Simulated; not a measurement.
# Gd2Tl6, PBE: a self-consistent calculation at fixed positions

Program: an electronic-structure code (development build), plane waves with its own PAW datasets. The cell matches entry 1523857 of the Crystallography Open Database, at 1.039 times its volume per atom.

## Input

Lengths are in Å, energies in eV and positions fractional. Keys for the starting density, mixing and convergence are left out.

```yaml
crystal:
  lattice:
    - [9.49927516, 0.0, 0.0]
    - [0.0, 4.74963758, 0.0]
    - [0.0, 0.0, 4.74963758]
  atoms:
    - { symbol: Gd, position: [0.0, 0.0, 0.0], spin: 7.0 }
    - { symbol: Gd, position: [0.5, 0.0, 0.0], spin: -7.0 }
    - { symbol: Tl, position: [0.0, 0.5, 0.5], spin: 0.0 }
    - { symbol: Tl, position: [0.5, 0.5, 0.5], spin: 0.0 }
    - { symbol: Tl, position: [0.25, 0.0, 0.5], spin: 0.0 }
    - { symbol: Tl, position: [0.75, 0.0, 0.5], spin: 0.0 }
    - { symbol: Tl, position: [0.25, 0.5, 0.0], spin: 0.0 }
    - { symbol: Tl, position: [0.75, 0.5, 0.0], spin: 0.0 }
kpoints:
  mp_grid: { grid: [2, 4, 4], shift: [0.5, 0.0, 0.0] }
magnetization:
  spin_polarized: true
scf:
  occupations: { method: fermi_dirac }
hamiltonian:
  pseudopotentials: { kind: paw }
  xc: pbe
basis:
  ecutwfc: 420
```

## Result

- Free energy: -87331.5760 eV per cell, -10916.4470 eV per atom (its zero depends on the PAW datasets)
- Energy extrapolated to zero smearing: -87331.4854 eV per cell
- Valence electrons: 114
- k-points at the start of the run: 6
- Spin: collinear
- Total spin moment of the cell: about 0.0 μB

Electrons near each atom are the smooth valence density's integral over a sphere (radii in Å: Gd 1.40, Tl 1.40). The spheres may overlap, only waves up to 11 Å⁻¹ are summed, and the values aren't ionic charges. The spin moments are the program's own, from other spheres that don't overlap.

| Atom | Electrons | Spin moment, μB |
|---|---|---|
| Gd 1 | 15.69 | 6.99 |
| Gd 2 | 15.69 | -6.99 |
| Tl 3 | 11.33 | 0.01 |
| Tl 4 | 11.33 | -0.01 |
| Tl 5 | 11.34 | 0.00 |
| Tl 6 | 11.34 | 0.00 |
| Tl 7 | 11.34 | 0.00 |
| Tl 8 | 11.34 | 0.00 |

Long-wave Fourier components of the smooth valence density, as its integral over the cell times exp(-iG·r), in electrons:

| h k l | d, Å | Re | Im |
|---|---|---|---|
| 0 0 1 | 4.750 | 8.17 | 0.00 |
| 0 1 0 | 4.750 | 8.17 | 0.00 |
| 2 0 0 | 4.750 | 8.17 | 0.00 |
| 0 1 1 | 3.358 | 7.12 | 0.00 |
| 0 1 -1 | 3.358 | 7.12 | 0.00 |
| 2 0 1 | 3.358 | 7.12 | 0.00 |
| 2 0 -1 | 3.358 | 7.12 | 0.00 |
| 2 1 0 | 3.358 | 7.12 | 0.00 |
| 2 -1 0 | 3.358 | 7.12 | 0.00 |
| 2 1 1 | 2.742 | 56.3 | 0.00 |
| 2 1 -1 | 2.742 | 56.3 | 0.00 |
| 2 -1 1 | 2.742 | 56.3 | 0.00 |
| 2 -1 -1 | 2.742 | 56.3 | 0.00 |
| 0 0 2 | 2.375 | 46.9 | 0.00 |

This state isn't known to be the ground state.
